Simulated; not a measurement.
# Ca5N2P2, a composed functional: a self-consistent calculation at fixed positions

Program: an electronic-structure code (development build), plane waves with its own PAW datasets. The cell is a crystal's, with a point defect. It was generated, and needn't be a real material.

## Input

Lengths are in Å, energies in eV and positions fractional. Keys for the starting density, mixing and convergence are left out.

```yaml
crystal:
  lattice:
    - [4.582592, -0.046799, -4.601761]
    - [-0.084657, 4.537463, -0.037858]
    - [4.573806, -0.122514, 4.592975]
  atoms:
    - { symbol: Ca, position: [0.255917, 0.47931, 0.753507] }
    - { symbol: Ca, position: [0.7489, 0.501959, 0.279293] }
    - { symbol: Ca, position: [0.004948, 0.999648, 0.500688] }
    - { symbol: Ca, position: [0.513548, 0.97848, 0.994411] }
    - { symbol: Ca, position: [0.757961, 0.498576, 0.760213] }
    - { symbol: "N", position: [0.992152, 0.481817, 0.510904] }
    - { symbol: "N", position: [0.500216, 0.493983, 1.3e-05] }
    - { symbol: P, position: [0.006805, 0.005334, 0.993455] }
    - { symbol: P, position: [0.513496, 0.978961, 0.463403] }
kpoints:
  mp_grid: { grid: [3, 4, 3], shift: [0.5, 0.5, 0.5] }
magnetization:
  spin_polarized: false
scf:
  occupations: { method: fermi_dirac }
  lower_state_search: "off"
hamiltonian:
  pseudopotentials: { kind: paw }
  xc:
    exchange: { pbe: { weight: 1.0, kappa: 1.178, mu: 0.2641 } }
    correlation: pbe
total_charge: 1
basis:
  ecutwfc: 420
```

## Result

- Free energy: -11479.6792 eV per cell, -1275.5199 eV per atom (its zero depends on the PAW datasets)
- Energy extrapolated to zero smearing: -11479.5169 eV per cell
- Valence electrons: 69
- k-points at the start of the run: 18
- Spin: not polarised

Electrons near each atom are the smooth valence density's integral over a sphere (radii in Å: Ca 1.40, N 1.02, P 1.39). The spheres may overlap, only waves up to 11 Å⁻¹ are summed, and the values aren't ionic charges.

| Atom | Electrons |
|---|---|
| Ca 1 | 8.59 |
| Ca 2 | 8.64 |
| Ca 3 | 8.62 |
| Ca 4 | 8.63 |
| Ca 5 | 8.69 |
| N 6 | 4.80 |
| N 7 | 4.74 |
| P 8 | 4.19 |
| P 9 | 4.21 |

Long-wave Fourier components of the smooth valence density, as its integral over the cell times exp(-iG·r), in electrons:

| h k l | d, Å | Re | Im |
|---|---|---|---|
| 1 0 0 | 6.494 | 0.09 | 9.35 |
| 0 0 1 | 6.478 | -0.72 | 8.44 |
| 1 0 -1 | 4.597 | -24.4 | -2.03 |
| 1 0 1 | 4.576 | -9.88 | 0.33 |
| 0 1 0 | 4.535 | -9.78 | -0.28 |
| 0 1 -1 | 3.783 | -0.43 | 7.88 |
| 1 -1 0 | 3.744 | 1.06 | -4.72 |
| 1 1 0 | 3.693 | -0.91 | -7.89 |
| 0 1 1 | 3.650 | 1.71 | -6.27 |
| 1 -1 1 | 3.283 | -5.89 | 2.17 |
| 1 1 -1 | 3.255 | 5.53 | 2.04 |
| 2 0 0 | 3.247 | 5.65 | -0.62 |
| 0 0 2 | 3.239 | 5.94 | 4.16 |
| 1 -1 -1 | 3.202 | 5.44 | 0.84 |

This state isn't known to be the ground state.
